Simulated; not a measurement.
# ZnYb, PBE: a self-consistent calculation at fixed positions

Program: an electronic-structure code (development build), plane waves with its own PAW datasets. The cell is a crystal's, with a point defect. It was generated, and needn't be a real material.

## Input

Lengths are in Å, energies in eV and positions fractional. Keys for the starting density, mixing and convergence are left out.

```yaml
crystal:
  lattice:
    - [3.522984, 0.018932, -0.005408]
    - [0.018932, 3.517702, -0.009165]
    - [-0.005373, -0.009106, 3.489673]
  atoms:
    - { symbol: Zn, position: [0.491262, 0.497721, 0.426166] }
    - { symbol: Yb, position: [0.980161, 0.027611, 0.112475] }
kpoints:
  mp_grid: { grid: [5, 5, 5], shift: [0.5, 0.5, 0.0] }
magnetization:
  spin_polarized: false
scf:
  occupations: { method: fermi_dirac }
  lower_state_search: "off"
hamiltonian:
  pseudopotentials: { kind: paw }
  xc: pbe
basis:
  ecutwfc: 420
```

## Result

- Free energy: -17113.9288 eV per cell, -8556.9644 eV per atom (its zero depends on the PAW datasets)
- Energy extrapolated to zero smearing: -17113.8786 eV per cell
- Valence electrons: 36
- k-points at the start of the run: 63
- Spin: not polarised

Electrons near each atom are the smooth valence density's integral over a sphere (radii in Å: Zn 1.40, Yb 1.40). The spheres may overlap, only waves up to 11 Å⁻¹ are summed, and the values aren't ionic charges.

| Atom | Electrons |
|---|---|
| Zn 1 | 11.37 |
| Yb 2 | 22.16 |

Long-wave Fourier components of the smooth valence density, as its integral over the cell times exp(-iG·r), in electrons:

| h k l | d, Å | Re | Im |
|---|---|---|---|
| 1 0 0 | 3.523 | 8.57 | 1.72 |
| 0 1 0 | 3.518 | 8.43 | -3.23 |
| 0 0 1 | 3.490 | 5.37 | -15.7 |
| 1 1 0 | 2.503 | 22.0 | -0.18 |
| 0 1 -1 | 2.484 | 19.2 | 4.11 |
| 1 0 -1 | 2.483 | 16.6 | 7.70 |
| 1 -1 0 | 2.476 | 21.2 | 4.53 |
| 1 0 1 | 2.475 | 18.5 | -4.23 |
| 0 1 1 | 2.471 | 15.8 | -7.67 |
| 1 1 -1 | 2.039 | 3.78 | 9.94 |
| 1 1 1 | 2.028 | 3.38 | -11.6 |
| 1 -1 1 | 2.021 | 5.55 | -7.88 |
| 1 -1 -1 | 2.018 | 0.73 | 12.8 |
| 2 0 0 | 1.761 | 15.5 | 3.14 |

This state isn't known to be the ground state.
